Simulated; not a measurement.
# Sb4O8H4, PBE: a self-consistent calculation at fixed positions

Program: an electronic-structure code (development build), plane waves with its own PAW datasets. The cell is a crystal's, with a point defect. It was generated, and needn't be a real material.

## Input

Lengths are in Å, energies in eV and positions fractional. Keys for the starting density, mixing and convergence are left out.

```yaml
crystal:
  lattice:
    - [10.903363, 0.552265, 0.084707]
    - [0.16771, 3.191772, -0.032994]
    - [0.039081, -0.050127, 4.634249]
  atoms:
    - { symbol: Sb, position: [0.363846, 0.237948, 0.548603] }
    - { symbol: Sb, position: [0.138874, 0.726089, 0.047209] }
    - { symbol: Sb, position: [0.864637, 0.225173, 0.965056] }
    - { symbol: Sb, position: [0.658376, 0.723928, 0.456555] }
    - { symbol: O, position: [0.192176, 0.281798, 0.303459] }
    - { symbol: O, position: [0.316442, 0.756356, 0.795307] }
    - { symbol: O, position: [0.699217, 0.245759, 0.209325] }
    - { symbol: O, position: [0.803014, 0.75528, 0.704357] }
    - { symbol: O, position: [0.440033, 0.7328, 0.321128] }
    - { symbol: O, position: [0.061133, 0.233748, 0.807192] }
    - { symbol: H, position: [0.942389, 0.745994, 0.197823] }
    - { symbol: O, position: [0.558746, 0.244109, 0.70408] }
    - { symbol: O, position: [0.429824, 0.742557, 0.106257] }
    - { symbol: H, position: [0.073866, 0.222837, 0.589834] }
    - { symbol: H, position: [0.925139, 0.737475, 0.419428] }
    - { symbol: H, position: [0.573665, 0.248226, 0.91985] }
kpoints:
  mp_grid: { grid: [2, 6, 4], shift: [0.5, 0.0, 0.5] }
magnetization:
  spin_polarized: true
scf:
  occupations: { method: fermi_dirac }
hamiltonian:
  pseudopotentials: { kind: paw }
  xc: pbe
total_charge: 1
basis:
  ecutwfc: 420
```

## Result

- Free energy: -30529.5324 eV per cell, -1908.0958 eV per atom (its zero depends on the PAW datasets)
- Energy extrapolated to zero smearing: -30529.4650 eV per cell
- Valence electrons: 111
- k-points at the start of the run: 24
- Spin: collinear, with every site's spin moment under 0.01 μB

Electrons near each atom are the smooth valence density's integral over a sphere (radii in Å: Sb 1.40, O 0.95, H 0.66). The spheres may overlap, only waves up to 11 Å⁻¹ are summed, and the values aren't ionic charges.

| Atom | Electrons |
|---|---|
| Sb 1 | 13.55 |
| Sb 2 | 13.39 |
| Sb 3 | 13.22 |
| Sb 4 | 13.59 |
| O 5 | 5.75 |
| O 6 | 5.74 |
| O 7 | 5.81 |
| O 8 | 5.75 |
| O 9 | 7.09 |
| O 10 | 5.91 |
| H 11 | 0.68 |
| O 12 | 5.85 |
| O 13 | 6.99 |
| H 14 | 0.92 |
| H 15 | 0.60 |
| H 16 | 0.92 |

Long-wave Fourier components of the smooth valence density, as its integral over the cell times exp(-iG·r), in electrons:

| h k l | d, Å | Re | Im |
|---|---|---|---|
| 1 0 0 | 10.858 | -7.73 | -2.70 |
| 2 0 0 | 5.429 | -9.35 | 1.89 |
| 0 0 1 | 4.633 | 1.60 | 1.26 |
| 1 0 1 | 4.289 | 23.0 | 1.53 |
| 1 0 -1 | 4.234 | 26.2 | -6.69 |
| 3 0 0 | 3.619 | -1.41 | -12.5 |
| 2 0 1 | 3.556 | -6.26 | 3.89 |
| 2 0 -1 | 3.494 | 13.4 | -1.76 |
| 0 1 0 | 3.179 | -1.21 | 0.13 |
| 1 1 0 | 3.139 | 3.10 | -5.05 |
| 1 -1 0 | 2.969 | -1.14 | 7.53 |
| 3 0 1 | 2.877 | -28.6 | 2.60 |
| 2 1 0 | 2.876 | 8.43 | 1.63 |
| 3 0 -1 | 2.828 | -18.1 | -3.02 |

This state isn't known to be the ground state.
